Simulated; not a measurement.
# P8V2, r2SCAN: a self-consistent calculation at fixed positions

Program: an electronic-structure code (development build), plane waves with its own PAW datasets. The cell is strained, with displaced atoms. It was generated, and needn't be a real material.

## Input

Lengths are in Å, energies in eV and positions fractional. Keys for the starting density, mixing and convergence are left out.

```yaml
crystal:
  lattice:
    - [5.220709, 0.040917, -0.058817]
    - [2.567574, -5.416662, -0.039015]
    - [2.140578, 0.006697, -5.475213]
  atoms:
    - { symbol: P, position: [0.483571, 0.537826, 0.811419] }
    - { symbol: P, position: [0.954901, 0.551336, 0.672644] }
    - { symbol: P, position: [0.495764, 0.452983, 0.178223] }
    - { symbol: P, position: [0.04224, 0.435678, 0.31832] }
    - { symbol: V, position: [0.048939, 0.884702, 0.734272] }
    - { symbol: V, position: [0.931849, 0.130747, 0.26109] }
    - { symbol: P, position: [0.341537, 0.822263, 0.335317] }
    - { symbol: P, position: [0.807018, 0.837676, 0.181936] }
    - { symbol: P, position: [0.632829, 0.175644, 0.666043] }
    - { symbol: P, position: [0.183795, 0.184666, 0.831538] }
kpoints:
  mp_grid: { grid: [4, 4, 4], shift: [0.0, 0.0, 0.0] }
magnetization:
  spin_polarized: false
scf:
  occupations: { method: fermi_dirac }
  lower_state_search: "off"
hamiltonian:
  pseudopotentials: { kind: paw }
  xc: r2scan
basis:
  ecutwfc: 500
```

## Result

- Free energy: -11910.8556 eV per cell, -1191.0856 eV per atom (its zero depends on the PAW datasets)
- Energy extrapolated to zero smearing: -11910.7848 eV per cell
- Valence electrons: 66
- k-points at the start of the run: 36
- Spin: not polarised

Electrons near each atom are the smooth valence density's integral over a sphere (radii in Å: P 1.39, V 1.40). The spheres may overlap, only waves up to 11 Å⁻¹ are summed, and the values aren't ionic charges.

| Atom | Electrons |
|---|---|
| P 1 | 4.96 |
| P 2 | 4.98 |
| P 3 | 4.98 |
| P 4 | 5.05 |
| V 5 | 12.70 |
| V 6 | 12.90 |
| P 7 | 4.96 |
| P 8 | 4.74 |
| P 9 | 5.13 |
| P 10 | 4.91 |

Long-wave Fourier components of the smooth valence density, as its integral over the cell times exp(-iG·r), in electrons:

| h k l | d, Å | Re | Im |
|---|---|---|---|
| 0 0 1 | 5.451 | -2.57 | -0.17 |
| 0 1 0 | 5.437 | 8.96 | -1.47 |
| 1 0 0 | 4.449 | 17.8 | 0.61 |
| 1 1 0 | 4.396 | 17.7 | 0.87 |
| 1 0 1 | 4.229 | 3.26 | -0.20 |
| 1 1 1 | 4.193 | -7.62 | -0.33 |
| 0 1 1 | 3.857 | -9.51 | -0.26 |
| 0 1 -1 | 3.842 | 7.12 | -0.68 |
| 1 0 -1 | 2.982 | -8.26 | -0.19 |
| 1 1 -1 | 2.963 | 6.15 | 0.26 |
| 1 -1 0 | 2.924 | 7.17 | 1.01 |
| 1 2 0 | 2.879 | 6.25 | 0.32 |
| 1 -1 1 | 2.856 | 20.8 | 1.98 |
| 1 2 1 | 2.823 | -21.1 | 0.10 |

This state isn't known to be the ground state.
